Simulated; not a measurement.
# Na7AuTe4, a composed functional: a self-consistent calculation at fixed positions

Program: an electronic-structure code (development build), plane waves with its own PAW datasets. The cell is a crystal's, with a point defect. It was generated, and needn't be a real material.

## Input

Lengths are in Å, energies in eV and positions fractional. Keys for the starting density, mixing and convergence are left out.

```yaml
crystal:
  lattice:
    - [-7.225872, -0.00228, -0.043945]
    - [0.043945, 0.067165, 7.383616]
    - [3.637189, 7.34547, 3.780946]
  atoms:
    - { symbol: Na, position: [0.916333, 0.131008, 0.246368] }
    - { symbol: Na, position: [0.372118, 0.594849, 0.251638] }
    - { symbol: Au, position: [0.632292, 0.875621, 0.747406] }
    - { symbol: Na, position: [0.151915, 0.406504, 0.707469] }
    - { symbol: Na, position: [0.652269, 0.374404, 0.745787] }
    - { symbol: Na, position: [0.159727, 0.890167, 0.789697] }
    - { symbol: Na, position: [0.883501, 0.594401, 0.266624] }
    - { symbol: Na, position: [0.327577, 0.157859, 0.233525] }
    - { symbol: Te, position: [0.012091, 0.981026, 0.994766] }
    - { symbol: Te, position: [0.44713, 0.501281, 0.951848] }
    - { symbol: Te, position: [0.751626, 0.799044, 0.464608] }
    - { symbol: Te, position: [0.209323, 0.232274, 0.485496] }
kpoints:
  mp_grid: { grid: [3, 3, 3], shift: [0.5, 0.5, 0.5] }
magnetization:
  spin_polarized: false
scf:
  occupations: { method: fermi_dirac }
  lower_state_search: "off"
hamiltonian:
  pseudopotentials: { kind: paw }
  xc: { exchange: { rpbe: 0.89, b88: 0.11 }, correlation: vwn5 }
basis:
  ecutwfc: 420
```

## Result

- Free energy: -51976.3735 eV per cell, -4331.3645 eV per atom (its zero depends on the PAW datasets)
- Energy extrapolated to zero smearing: -51976.3731 eV per cell
- Valence electrons: 146
- k-points at the start of the run: 14
- Spin: not polarised

Electrons near each atom are the smooth valence density's integral over a sphere (radii in Å: Na 1.40, Au 1.40, Te 1.40). The spheres may overlap, only waves up to 11 Å⁻¹ are summed, and the values aren't ionic charges.

| Atom | Electrons |
|---|---|
| Na 1 | 8.33 |
| Na 2 | 8.22 |
| Au 3 | 17.63 |
| Na 4 | 8.33 |
| Na 5 | 8.17 |
| Na 6 | 8.33 |
| Na 7 | 8.24 |
| Na 8 | 8.25 |
| Te 9 | 14.21 |
| Te 10 | 14.22 |
| Te 11 | 14.16 |
| Te 12 | 14.29 |

Long-wave Fourier components of the smooth valence density, as its integral over the cell times exp(-iG·r), in electrons:

| h k l | d, Å | Re | Im |
|---|---|---|---|
| 0 0 1 | 7.310 | -0.82 | 8.97 |
| 0 1 1 | 6.639 | -9.62 | 8.25 |
| 0 1 0 | 6.542 | 8.23 | 4.53 |
| 1 0 -1 | 6.479 | 3.26 | 7.72 |
| 1 0 0 | 6.476 | 1.03 | -3.06 |
| 1 -1 -1 | 5.195 | 7.50 | -1.36 |
| 1 1 0 | 5.133 | -7.75 | 1.65 |
| 1 -1 -2 | 4.261 | 37.1 | -15.8 |
| 1 1 1 | 4.225 | 46.4 | 4.03 |
| 1 -1 0 | 4.208 | 49.7 | 15.4 |
| 1 1 -1 | 4.176 | 51.9 | 3.14 |
| 0 1 2 | 4.102 | -4.77 | -3.17 |
| 1 0 -2 | 4.041 | 11.4 | -4.31 |
| 1 0 1 | 4.039 | -7.96 | -18.5 |

This state isn't known to be the ground state.
